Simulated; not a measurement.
# Mg4La4, PBE: a self-consistent calculation at fixed positions

Program: an electronic-structure code (development build), plane waves with its own PAW datasets. The cell is disordered. It was generated, and needn't be a real material.

## Input

Lengths are in Å, energies in eV and positions fractional. Keys for the starting density, mixing and convergence are left out.

```yaml
crystal:
  lattice:
    - [6.708163, -0.945372, -0.448523]
    - [1.212531, 6.759805, 0.653343]
    - [-0.586665, 0.829506, 5.778345]
  atoms:
    - { symbol: Mg, position: [0.405592, 0.959637, 0.551541] }
    - { symbol: Mg, position: [0.262039, 0.33399, 0.265815] }
    - { symbol: Mg, position: [0.450331, 0.580212, 0.850254] }
    - { symbol: Mg, position: [0.30137, 0.932355, 0.062108] }
    - { symbol: La, position: [0.86251, 0.062147, 0.304271] }
    - { symbol: La, position: [0.628367, 0.598454, 0.381301] }
    - { symbol: La, position: [0.077601, 0.330187, 0.729029] }
    - { symbol: La, position: [0.882719, 0.757429, 0.890978] }
kpoints:
  mp_grid: { grid: [3, 3, 3], shift: [0.5, 0.0, 0.0] }
magnetization:
  spin_polarized: false
scf:
  occupations: { method: fermi_dirac }
  lower_state_search: "off"
hamiltonian:
  pseudopotentials: { kind: paw }
  xc: pbe
basis:
  ecutwfc: 420
```

## Result

- Free energy: -32693.3450 eV per cell, -4086.6681 eV per atom (its zero depends on the PAW datasets)
- Energy extrapolated to zero smearing: -32693.1816 eV per cell
- Valence electrons: 84
- k-points at the start of the run: 14
- Spin: not polarised

Electrons near each atom are the smooth valence density's integral over a sphere (radii in Å: Mg 1.40, La 1.40). The spheres may overlap, only waves up to 11 Å⁻¹ are summed, and the values aren't ionic charges.

| Atom | Electrons |
|---|---|
| Mg 1 | 8.93 |
| Mg 2 | 8.97 |
| Mg 3 | 8.99 |
| Mg 4 | 8.95 |
| La 5 | 8.21 |
| La 6 | 8.32 |
| La 7 | 8.28 |
| La 8 | 8.26 |

Long-wave Fourier components of the smooth valence density, as its integral over the cell times exp(-iG·r), in electrons:

| h k l | d, Å | Re | Im |
|---|---|---|---|
| 0 1 0 | 6.720 | 1.71 | 5.44 |
| 1 0 0 | 6.656 | -6.10 | -11.0 |
| 0 0 1 | 5.621 | 0.70 | -2.14 |
| 1 1 0 | 4.912 | -6.62 | -13.9 |
| 0 1 1 | 4.883 | -9.79 | 1.00 |
| 1 0 -1 | 4.778 | 3.90 | -6.38 |
| 1 -1 0 | 4.565 | 13.2 | 7.99 |
| 1 -1 -1 | 4.175 | 4.18 | 1.21 |
| 1 0 1 | 3.933 | 3.64 | -4.30 |
| 0 1 -1 | 3.903 | 5.60 | 13.7 |
| 1 1 1 | 3.736 | 9.94 | 2.68 |
| 1 1 -1 | 3.663 | 3.08 | 4.62 |
| 0 2 0 | 3.360 | 9.27 | 5.99 |
| 2 0 0 | 3.328 | -2.23 | 17.3 |

This state isn't known to be the ground state.
